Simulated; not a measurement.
# SnDyAg2, PBE: a self-consistent calculation at fixed positions

Program: an electronic-structure code (development build), plane waves with its own PAW datasets. The cell is a known structure type with other elements put in, then strained and with its atoms displaced. It was generated, and needn't be a real material.

## Input

Lengths are in Å, energies in eV and positions fractional. Keys for the starting density, mixing and convergence are left out.

```yaml
crystal:
  lattice:
    - [0.001451, 3.475856, 3.436088]
    - [3.484354, -0.014602, 3.452142]
    - [3.476589, 3.484144, -0.006837]
  atoms:
    - { symbol: Sn, position: [0.502301, 0.506119, 0.488108] }
    - { symbol: Dy, position: [0.000158, 0.008504, 0.02234] }
    - { symbol: Ag, position: [0.24613, 0.24878, 0.268383] }
    - { symbol: Ag, position: [0.750112, 0.761859, 0.734797] }
kpoints:
  mp_grid: { grid: [5, 5, 5], shift: [0.5, 0.5, 0.0] }
magnetization:
  spin_polarized: false
scf:
  occupations: { method: fermi_dirac }
  lower_state_search: "off"
hamiltonian:
  pseudopotentials: { kind: paw }
  xc: pbe
basis:
  ecutwfc: 420
```

## Result

- Free energy: -31808.5893 eV per cell, -7952.1473 eV per atom (its zero depends on the PAW datasets)
- Energy extrapolated to zero smearing: -31808.1877 eV per cell
- Valence electrons: 72
- k-points at the start of the run: 63
- Spin: not polarised

Electrons near each atom are the smooth valence density's integral over a sphere (radii in Å: Sn 1.40, Dy 1.40, Ag 1.40). The spheres may overlap, only waves up to 11 Å⁻¹ are summed, and the values aren't ionic charges.

| Atom | Electrons |
|---|---|
| Sn 1 | 12.27 |
| Dy 2 | 17.97 |
| Ag 3 | 18.14 |
| Ag 4 | 18.14 |

Long-wave Fourier components of the smooth valence density, as its integral over the cell times exp(-iG·r), in electrons:

| h k l | d, Å | Re | Im |
|---|---|---|---|
| 0 1 0 | 4.023 | 6.19 | -0.46 |
| 0 0 1 | 4.011 | 1.70 | -2.84 |
| 1 1 1 | 4.001 | 6.23 | -3.19 |
| 1 0 0 | 3.998 | 5.34 | 0.14 |
| 1 0 1 | 3.487 | -4.74 | -1.48 |
| 0 1 1 | 3.480 | -4.88 | -1.17 |
| 1 1 0 | 3.447 | -4.68 | -0.64 |
| 1 -1 0 | 2.465 | 38.8 | 1.69 |
| 1 1 2 | 2.461 | 37.8 | -3.78 |
| 0 1 -1 | 2.460 | 38.4 | -0.31 |
| 1 2 1 | 2.452 | 38.3 | -4.13 |
| 1 0 -1 | 2.446 | 38.2 | 1.36 |
| 2 1 1 | 2.444 | 38.3 | -2.46 |
| 1 -1 1 | 2.106 | 1.30 | -1.45 |

This state isn't known to be the ground state.
